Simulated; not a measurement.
# Ga4H4Ge4Ca4, r2SCAN: a self-consistent calculation at fixed positions

Program: an electronic-structure code (development build), plane waves with its own PAW datasets. The cell is a slab in vacuum. It was generated, and needn't be a real material.

## Input

Lengths are in Å, energies in eV and positions fractional. Keys for the starting density, mixing and convergence are left out.

```yaml
crystal:
  lattice:
    - [4.157032, 0.0, 0.0]
    - [0.005447, 4.730807, 0.0]
    - [0.0, 0.0, 29.87032833]
  atoms:
    - { symbol: Ga, position: [0.906629, 0.58906, 0.32313923] }
    - { symbol: Ga, position: [0.395787, 0.615205, 0.44186041] }
    - { symbol: Ga, position: [0.888843, 0.651935, 0.55834241] }
    - { symbol: Ga, position: [0.39128, 0.679517, 0.67735227] }
    - { symbol: H, position: [0.904679, 0.955598, 0.32219841] }
    - { symbol: H, position: [0.403321, 0.985918, 0.4425762] }
    - { symbol: H, position: [0.888605, 0.016949, 0.55966963] }
    - { symbol: H, position: [0.377536, 0.045913, 0.67757656] }
    - { symbol: Ge, position: [0.428873, 0.432109, 0.28456333] }
    - { symbol: Ge, position: [0.901323, 0.463266, 0.40173966] }
    - { symbol: Ge, position: [0.38663, 0.512746, 0.51954148] }
    - { symbol: Ge, position: [0.880456, 0.53965, 0.63692878] }
    - { symbol: Ca, position: [0.406387, 0.036572, 0.36207785] }
    - { symbol: Ca, position: [0.90463, 0.059593, 0.48064728] }
    - { symbol: Ca, position: [0.391883, 0.112545, 0.59899982] }
    - { symbol: Ca, position: [0.872871, 0.143661, 0.71543667] }
kpoints:
  mp_grid: { grid: [4, 4, 1], shift: [0.0, 0.5, 0.0] }
magnetization:
  spin_polarized: false
scf:
  occupations: { method: fermi_dirac, width: 0.1122 }
  lower_state_search: "off"
hamiltonian:
  pseudopotentials: { kind: paw }
  xc: r2scan
efield:
  axis: 3
  dipole_correction: true
  amplitude: 0.163
basis:
  ecutwfc: 500
```

## Result

- Free energy: -39727.5295 eV per cell, -2482.9706 eV per atom (its zero depends on the PAW datasets)
- Energy extrapolated to zero smearing: -39727.4475 eV per cell
- Valence electrons: 152
- k-points at the start of the run: 8
- Spin: not polarised

Electrons near each atom are the smooth valence density's integral over a sphere (radii in Å: Ga 1.40, H 0.66, Ge 1.40, Ca 1.40). The spheres may overlap, only waves up to 11 Å⁻¹ are summed, and the values aren't ionic charges.

| Atom | Electrons |
|---|---|
| Ga 1 | 12.27 |
| Ga 2 | 12.29 |
| Ga 3 | 12.31 |
| Ga 4 | 12.15 |
| H 5 | 0.65 |
| H 6 | 0.68 |
| H 7 | 0.68 |
| H 8 | 0.68 |
| Ge 9 | 12.75 |
| Ge 10 | 13.11 |
| Ge 11 | 13.16 |
| Ge 12 | 13.14 |
| Ca 13 | 8.44 |
| Ca 14 | 8.43 |
| Ca 15 | 8.43 |
| Ca 16 | 8.32 |

Long-wave Fourier components of the smooth valence density, as the integral over the cell of the density times exp(-iG·r), in electrons:

| h k l | d, Å | Re | Im |
|---|---|---|---|
| 0 0 1 | 29.870 | -102 | -2.71 |
| 0 0 2 | 14.935 | 9.21 | 0.38 |
| 0 0 3 | 9.957 | 32.5 | 3.17 |
| 0 0 4 | 7.468 | -8.62 | -1.27 |
| 0 0 5 | 5.974 | -19.1 | -3.79 |
| 0 0 6 | 4.978 | 9.94 | 2.83 |
| 0 1 0 | 4.731 | -46.4 | 13.2 |
| 0 1 1 | 4.673 | 25.3 | 0.34 |
| 0 1 -1 | 4.673 | 36.9 | -25.5 |
| 0 1 2 | 4.510 | 4.24 | 3.02 |
| 0 1 -2 | 4.510 | -9.25 | 12.0 |
| 0 1 3 | 4.273 | -12.9 | -8.69 |
| 0 1 -3 | 4.273 | -7.57 | 12.8 |
| 0 0 7 | 4.267 | 13.0 | 6.17 |

This state isn't known to be the ground state.
